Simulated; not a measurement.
# Ce2Sn2Au2, PBE: a self-consistent calculation at fixed positions

Program: an electronic-structure code (development build), plane waves with its own PAW datasets. The cell is strained, with displaced atoms. It was generated, and needn't be a real material.

## Input

Lengths are in Å, energies in eV and positions fractional. Keys for the starting density, mixing and convergence are left out.

```yaml
crystal:
  lattice:
    - [2.334598, 4.326528, 0.091703]
    - [-2.299953, 4.306526, 0.130767]
    - [-0.063765, 0.209661, 7.782445]
  atoms:
    - { symbol: Ce, position: [0.979137, 0.034282, 0.976869] }
    - { symbol: Ce, position: [0.054927, 0.9571, 0.52178] }
    - { symbol: Sn, position: [0.705871, 0.609792, 0.819135] }
    - { symbol: Sn, position: [0.453997, 0.228763, 0.293913] }
    - { symbol: Au, position: [0.680067, 0.629194, 0.18819] }
    - { symbol: Au, position: [0.366072, 0.350458, 0.730975] }
kpoints:
  mp_grid: { grid: [5, 5, 3], shift: [0.5, 0.5, 0.0] }
magnetization:
  spin_polarized: false
scf:
  occupations: { method: fermi_dirac }
  lower_state_search: "off"
hamiltonian:
  pseudopotentials: { kind: paw }
  xc: pbe
basis:
  ecutwfc: 420
```

## Result

- Free energy: -51500.6376 eV per cell, -8583.4396 eV per atom (its zero depends on the PAW datasets)
- Energy extrapolated to zero smearing: -51500.3663 eV per cell
- Valence electrons: 90
- k-points at the start of the run: 38
- Spin: not polarised

Electrons near each atom are the smooth valence density's integral over a sphere (radii in Å: Ce 1.40, Sn 1.40, Au 1.40). The spheres may overlap, only waves up to 11 Å⁻¹ are summed, and the values aren't ionic charges.

| Atom | Electrons |
|---|---|
| Ce 1 | 9.46 |
| Ce 2 | 9.30 |
| Sn 3 | 12.53 |
| Sn 4 | 12.33 |
| Au 5 | 17.89 |
| Au 6 | 17.91 |

Long-wave Fourier components of the smooth valence density, as the integral over the cell of the density times exp(-iG·r), in electrons:

| h k l | d, Å | Re | Im |
|---|---|---|---|
| 0 0 1 | 7.774 | 6.47 | 3.32 |
| 1 1 0 | 4.312 | -2.60 | -0.51 |
| 1 0 0 | 4.097 | -15.1 | 7.83 |
| 0 1 0 | 4.067 | -11.7 | -4.53 |
| 0 0 2 | 3.887 | -26.1 | -0.34 |
| 1 1 1 | 3.858 | -10.9 | -8.99 |
| 1 1 -1 | 3.689 | 6.54 | -16.5 |
| 0 1 1 | 3.664 | -0.53 | 1.77 |
| 1 0 1 | 3.640 | 11.3 | 17.7 |
| 1 0 -1 | 3.610 | -10.0 | 8.80 |
| 0 1 -1 | 3.546 | -11.2 | 12.6 |
| 1 1 2 | 2.966 | 15.7 | -6.08 |
| 0 1 2 | 2.867 | 27.2 | 9.49 |
| 1 0 2 | 2.834 | 25.7 | -3.16 |

This state isn't known to be the ground state. Spin polarisation was switched off, and a magnetic state may lie much lower.
